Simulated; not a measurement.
# Ni2HfSn, PBE: a self-consistent calculation at fixed positions

Program: an electronic-structure code (development build), plane waves with its own PAW datasets. The cell is a known structure type with other elements put in, then strained and with its atoms displaced. It was generated, and needn't be a real material.

## Input

Lengths are in Å, energies in eV and positions fractional. Keys for the starting density, mixing and convergence are left out.

```yaml
crystal:
  lattice:
    - [-0.121571, 3.084757, 3.124764]
    - [3.103139, -0.035091, 3.038284]
    - [3.08728, 2.982419, -0.019232]
  atoms:
    - { symbol: Ni, position: [0.241688, 0.270549, 0.225831] }
    - { symbol: Ni, position: [0.740712, 0.734317, 0.754949] }
    - { symbol: Hf, position: [0.494619, 0.492372, 0.524543] }
    - { symbol: Sn, position: [0.996802, 0.010713, 0.976886] }
kpoints:
  mp_grid: { grid: [5, 5, 5], shift: [0.0, 0.5, 0.0] }
magnetization:
  spin_polarized: false
scf:
  occupations: { method: fermi_dirac }
  lower_state_search: "off"
hamiltonian:
  pseudopotentials: { kind: paw }
  xc: pbe
basis:
  ecutwfc: 420
```

## Result

- Free energy: -33426.6596 eV per cell, -8356.6649 eV per atom (its zero depends on the PAW datasets)
- Energy extrapolated to zero smearing: -33426.6295 eV per cell
- Valence electrons: 76
- k-points at the start of the run: 63
- Spin: not polarised

Electrons near each atom are the smooth valence density's integral over a sphere (radii in Å: Ni 1.38, Hf 1.40, Sn 1.40). The spheres may overlap, only waves up to 11 Å⁻¹ are summed, and the values aren't ionic charges.

| Atom | Electrons |
|---|---|
| Ni 1 | 17.92 |
| Ni 2 | 17.92 |
| Hf 3 | 24.18 |
| Sn 4 | 12.57 |

Long-wave Fourier components of the smooth valence density, as the integral over the cell of the density times exp(-iG·r), in electrons:

| h k l | d, Å | Re | Im |
|---|---|---|---|
| 1 0 0 | 3.697 | -10.1 | -0.47 |
| 0 1 0 | 3.563 | -13.3 | -1.51 |
| 0 0 1 | 3.537 | -7.06 | 4.47 |
| 1 1 1 | 3.511 | -9.10 | 2.37 |
| 0 1 1 | 3.152 | -1.59 | -2.53 |
| 1 1 0 | 3.089 | -1.48 | -0.05 |
| 1 0 1 | 3.048 | -1.66 | -3.95 |
| 1 0 -1 | 2.244 | 42.3 | 1.68 |
| 1 -1 0 | 2.241 | 42.4 | 1.94 |
| 2 1 1 | 2.193 | 41.4 | 3.68 |
| 1 2 1 | 2.171 | 41.1 | 1.74 |
| 0 1 -1 | 2.148 | 40.0 | -0.23 |
| 1 1 2 | 2.145 | 40.0 | 1.99 |
| 1 -1 -1 | 1.937 | -6.97 | -1.93 |

This state isn't known to be the ground state. Spin polarisation was switched off, and a magnetic state may lie much lower.
